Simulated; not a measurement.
# Hg4Cd4Br4Se4, a composed functional: a self-consistent calculation at fixed positions

Program: an electronic-structure code (development build), plane waves with its own PAW datasets. The cell is a known structure type with other elements put in, at an estimated volume. It was generated, and needn't be a real material.

## Input

Lengths are in Å, energies in eV and positions fractional. Keys for the starting density, mixing and convergence are left out.

```yaml
crystal:
  lattice:
    - [9.297375, 0.0, 0.0]
    - [4.648688, -9.482433, 0.0]
    - [0.0, 0.0, -4.760369]
  atoms:
    - { symbol: Hg, position: [0.7382, 0.0, 0.5] }
    - { symbol: Hg, position: [0.2618, 0.0, 0.5] }
    - { symbol: Hg, position: [0.8529, 0.2942, 0.5] }
    - { symbol: Hg, position: [0.1471, 0.7058, 0.5] }
    - { symbol: Cd, position: [0.5736, 0.2794, 0.0] }
    - { symbol: Cd, position: [0.4264, 0.7206, 0.0] }
    - { symbol: Cd, position: [0.853, 0.7206, 0.0] }
    - { symbol: Cd, position: [0.147, 0.2794, 0.0] }
    - { symbol: Br, position: [0.7525, 0.495, 0.0] }
    - { symbol: Br, position: [0.2475, 0.505, 0.0] }
    - { symbol: Br, position: [0.5, 0.0, 0.0] }
    - { symbol: Br, position: [0.0, 0.0, 0.0] }
    - { symbol: Se, position: [0.6078, 0.2586, 0.5] }
    - { symbol: Se, position: [0.3922, 0.7414, 0.5] }
    - { symbol: Se, position: [0.8664, 0.7414, 0.5] }
    - { symbol: Se, position: [0.1336, 0.2586, 0.5] }
kpoints:
  mp_grid: { grid: [2, 2, 4], shift: [0.0, 0.5, 0.0] }
magnetization:
  spin_polarized: false
scf:
  occupations: { method: fermi_dirac, width: 0.0407 }
  lower_state_search: "off"
hamiltonian:
  pseudopotentials: { kind: paw }
  xc: { exchange: b88, correlation: pbe }
basis:
  ecutwfc: 420
```

## Result

- Free energy: -121615.2947 eV per cell, -7600.9559 eV per atom (its zero depends on the PAW datasets)
- Energy extrapolated to zero smearing: -121615.2763 eV per cell
- Valence electrons: 252
- k-points at the start of the run: 6
- Spin: not polarised

Electrons near each atom are the smooth valence density's integral over a sphere (radii in Å: Hg 1.40, Cd 1.40, Br 1.40, Se 1.40). The spheres may overlap, only waves up to 11 Å⁻¹ are summed, and the values aren't ionic charges.

| Atom | Electrons |
|---|---|
| Hg 1 | 18.67 |
| Hg 2 | 18.67 |
| Hg 3 | 18.67 |
| Hg 4 | 18.67 |
| Cd 5 | 18.88 |
| Cd 6 | 18.88 |
| Cd 7 | 18.88 |
| Cd 8 | 18.88 |
| Br 9 | 6.05 |
| Br 10 | 6.05 |
| Br 11 | 6.03 |
| Br 12 | 6.03 |
| Se 13 | 15.38 |
| Se 14 | 15.38 |
| Se 15 | 15.38 |
| Se 16 | 15.38 |

Long-wave Fourier components of the smooth valence density, as its integral over the cell times exp(-iG·r), in electrons:

| h k l | d, Å | Re | Im |
|---|---|---|---|
| 0 1 0 | 9.482 | 10.3 | 0.00 |
| 1 1 0 | 8.348 | 5.60 | 0.00 |
| 1 0 0 | 8.348 | 5.60 | 0.00 |
| 1 2 0 | 5.228 | -17.2 | 0.00 |
| 1 -1 0 | 5.228 | -17.2 | 0.00 |
| 0 0 1 | 4.760 | -32.3 | 0.00 |
| 0 2 0 | 4.741 | -91.0 | 0.00 |
| 2 1 0 | 4.649 | -92.1 | 0.00 |
| 0 1 1 | 4.254 | -31.4 | 0.00 |
| 0 1 -1 | 4.254 | -31.4 | 0.00 |
| 2 2 0 | 4.174 | -25.6 | 0.00 |
| 2 0 0 | 4.174 | -25.6 | 0.00 |
| 1 0 1 | 4.135 | -22.4 | 0.00 |
| 1 0 -1 | 4.135 | -22.4 | 0.00 |

This state isn't known to be the ground state.
